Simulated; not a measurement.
# Mn23, PBE: a self-consistent calculation at fixed positions

Program: an electronic-structure code (development build), plane waves with its own PAW datasets. The cell is a slab in vacuum. It was generated, and needn't be a real material.

## Input

Lengths are in Å, energies in eV and positions fractional. Keys for the starting density, mixing and convergence are left out.

```yaml
crystal:
  lattice:
    - [2.682112, 0.0, 0.0]
    - [-0.952686, -2.537279, 0.0]
    - [0.0, 0.0, 65.62198597]
  atoms:
    - { symbol: Mn, position: [0.189242, 0.736455, 0.12952976] }
    - { symbol: Mn, position: [0.790562, 0.319669, 0.16323418] }
    - { symbol: Mn, position: [0.192037, 0.72696, 0.19907866] }
    - { symbol: Mn, position: [0.754276, 0.308174, 0.23395983] }
    - { symbol: Mn, position: [0.248224, 0.766389, 0.26757888] }
    - { symbol: Mn, position: [0.775863, 0.306816, 0.2999009] }
    - { symbol: Mn, position: [0.284903, 0.806368, 0.33269149] }
    - { symbol: Mn, position: [0.749786, 0.261905, 0.36781421] }
    - { symbol: Mn, position: [0.263577, 0.833618, 0.39943969] }
    - { symbol: Mn, position: [0.76651, 0.325583, 0.43431891] }
    - { symbol: Mn, position: [0.262646, 0.815674, 0.46586485] }
    - { symbol: Mn, position: [0.796742, 0.307363, 0.50144158] }
    - { symbol: Mn, position: [0.26298, 0.835134, 0.53411284] }
    - { symbol: Mn, position: [0.763072, 0.325849, 0.56825575] }
    - { symbol: Mn, position: [0.263661, 0.828177, 0.60114723] }
    - { symbol: Mn, position: [0.681441, 0.334588, 0.63475561] }
    - { symbol: Mn, position: [0.281642, 0.870548, 0.66820587] }
    - { symbol: Mn, position: [0.779293, 0.384544, 0.70185984] }
    - { symbol: Mn, position: [0.294252, 0.882123, 0.73501907] }
    - { symbol: Mn, position: [0.828935, 0.373376, 0.76893012] }
    - { symbol: Mn, position: [0.302169, 0.925281, 0.80262097] }
    - { symbol: Mn, position: [0.797304, 0.397715, 0.83670082] }
    - { symbol: Mn, position: [0.301308, 0.91529, 0.87047024] }
kpoints:
  mp_grid: { grid: [7, 7, 1], shift: [0.0, 0.0, 0.0] }
magnetization:
  spin_polarized: false
scf:
  occupations: { method: fermi_dirac }
  lower_state_search: "off"
hamiltonian:
  pseudopotentials: { kind: paw }
  xc: pbe
efield:
  axis: 3
  dipole_correction: true
basis:
  ecutwfc: 420
```

## Result

- Free energy: -89650.2202 eV per cell, -3897.8357 eV per atom (its zero depends on the PAW datasets)
- Energy extrapolated to zero smearing: -89648.9310 eV per cell
- Valence electrons: 345
- k-points at the start of the run: 25
- Spin: not polarised

Electrons near each atom are the smooth valence density's integral over a sphere (radii in Å: Mn 1.40). The spheres may overlap, only waves up to 11 Å⁻¹ are summed, and the values aren't ionic charges.

| Atom | Electrons |
|---|---|
| Mn 1 | 14.16 |
| Mn 2 | 14.26 |
| Mn 3 | 14.23 |
| Mn 4 | 14.27 |
| Mn 5 | 14.35 |
| Mn 6 | 14.37 |
| Mn 7 | 14.29 |
| Mn 8 | 14.33 |
| Mn 9 | 14.34 |
| Mn 10 | 14.33 |
| Mn 11 | 14.32 |
| Mn 12 | 14.28 |
| Mn 13 | 14.31 |
| Mn 14 | 14.31 |
| Mn 15 | 14.32 |
| Mn 16 | 14.32 |
| Mn 17 | 14.31 |
| Mn 18 | 14.31 |
| Mn 19 | 14.30 |
| Mn 20 | 14.29 |
| Mn 21 | 14.29 |
| Mn 22 | 14.28 |
| Mn 23 | 14.14 |

Long-wave Fourier components of the smooth valence density, as its integral over the cell times exp(-iG·r), in electrons:

| h k l | d, Å | Re | Im |
|---|---|---|---|
| 0 0 1 | 65.622 | -93.8 | 0.60 |
| 0 0 2 | 32.811 | -69.6 | 1.04 |
| 0 0 3 | 21.874 | -38.2 | -0.25 |
| 0 0 4 | 16.405 | -11.2 | -1.41 |
| 0 0 5 | 13.124 | 9.77 | -0.65 |
| 0 0 6 | 10.937 | 20.0 | 1.53 |
| 0 0 7 | 9.375 | 23.0 | 1.07 |
| 0 0 8 | 8.203 | 11.4 | -1.28 |
| 0 0 9 | 7.291 | -2.18 | -0.29 |
| 0 0 10 | 6.562 | -11.3 | 0.07 |
| 0 0 11 | 5.966 | -14.2 | -0.21 |
| 0 0 12 | 5.468 | -14.1 | -0.09 |
| 0 0 13 | 5.048 | 0.40 | 3.22 |
| 0 0 14 | 4.687 | 5.39 | -5.69 |

This state isn't known to be the ground state.
